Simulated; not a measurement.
# Mn6Ge6Zr, PBE: a self-consistent calculation at fixed positions

Program: an electronic-structure code (development build), plane waves with its own PAW datasets. The cell matches entry 1521308 of the Crystallography Open Database, at 1.040 times its volume per atom.

## Input

Lengths are in Å, energies in eV and positions fractional. Keys for the starting density, mixing and convergence are left out.

```yaml
crystal:
  lattice:
    - [2.60508, 4.512128, 0.0]
    - [-2.60508, 4.512128, 0.0]
    - [0.0, 0.0, 8.211423]
  atoms:
    - { symbol: Mn, position: [0.5, 0.5, 0.252] }
    - { symbol: Mn, position: [0.5, 0.0, 0.252] }
    - { symbol: Mn, position: [0.0, 0.5, 0.252] }
    - { symbol: Mn, position: [0.0, 0.5, 0.748] }
    - { symbol: Mn, position: [0.5, 0.0, 0.748] }
    - { symbol: Mn, position: [0.5, 0.5, 0.748] }
    - { symbol: Ge, position: [0.3333, 0.3334, 0.5] }
    - { symbol: Ge, position: [0.6666, 0.6667, 0.5] }
    - { symbol: Zr, position: [0.0, 0.0, 0.5] }
    - { symbol: Ge, position: [0.0, 0.0, 0.163] }
    - { symbol: Ge, position: [0.0, 0.0, 0.837] }
    - { symbol: Ge, position: [0.3333, 0.3334, 0.0] }
    - { symbol: Ge, position: [0.6666, 0.6667, 0.0] }
kpoints:
  mp_grid: { grid: [4, 4, 3], shift: [0.0, 0.0, 0.0] }
magnetization:
  spin_polarized: false
scf:
  occupations: { method: fermi_dirac }
  lower_state_search: "off"
hamiltonian:
  pseudopotentials: { kind: paw }
  xc: pbe
basis:
  ecutwfc: 420
```

## Result

- Free energy: -53348.4958 eV per cell, -4103.7304 eV per atom (its zero depends on the PAW datasets)
- Energy extrapolated to zero smearing: -53348.1025 eV per cell
- Valence electrons: 186
- k-points at the start of the run: 14
- Spin: not polarised

Electrons near each atom are the smooth valence density's integral over a sphere (radii in Å: Mn 1.40, Ge 1.40, Zr 1.40). The spheres may overlap, only waves up to 11 Å⁻¹ are summed, and the values aren't ionic charges.

| Atom | Electrons |
|---|---|
| Mn 1 | 14.78 |
| Mn 2 | 14.78 |
| Mn 3 | 14.78 |
| Mn 4 | 14.78 |
| Mn 5 | 14.78 |
| Mn 6 | 14.78 |
| Ge 7 | 13.27 |
| Ge 8 | 13.27 |
| Zr 9 | 9.93 |
| Ge 10 | 12.97 |
| Ge 11 | 12.97 |
| Ge 12 | 13.07 |
| Ge 13 | 13.07 |

Long-wave Fourier components of the smooth valence density, as its integral over the cell times exp(-iG·r), in electrons:

| h k l | d, Å | Re | Im |
|---|---|---|---|
| 0 0 1 | 8.211 | 1.88 | 0.00 |
| 0 1 0 | 4.512 | -16.7 | 0.01 |
| 1 0 0 | 4.512 | -16.7 | -0.01 |
| 1 1 0 | 4.512 | -16.7 | 0.00 |
| 0 0 2 | 4.106 | -30.7 | 0.00 |
| 0 1 1 | 3.954 | 4.12 | 0.00 |
| 0 1 -1 | 3.954 | 4.12 | 0.00 |
| 1 0 1 | 3.954 | 4.12 | 0.00 |
| 1 0 -1 | 3.954 | 4.12 | 0.00 |
| 1 1 1 | 3.954 | 4.12 | 0.00 |
| 1 1 -1 | 3.954 | 4.12 | 0.00 |
| 0 1 2 | 3.037 | -1.42 | 0.01 |
| 0 1 -2 | 3.037 | -1.42 | 0.01 |
| 1 0 2 | 3.037 | -1.42 | -0.01 |

This state isn't known to be the ground state.
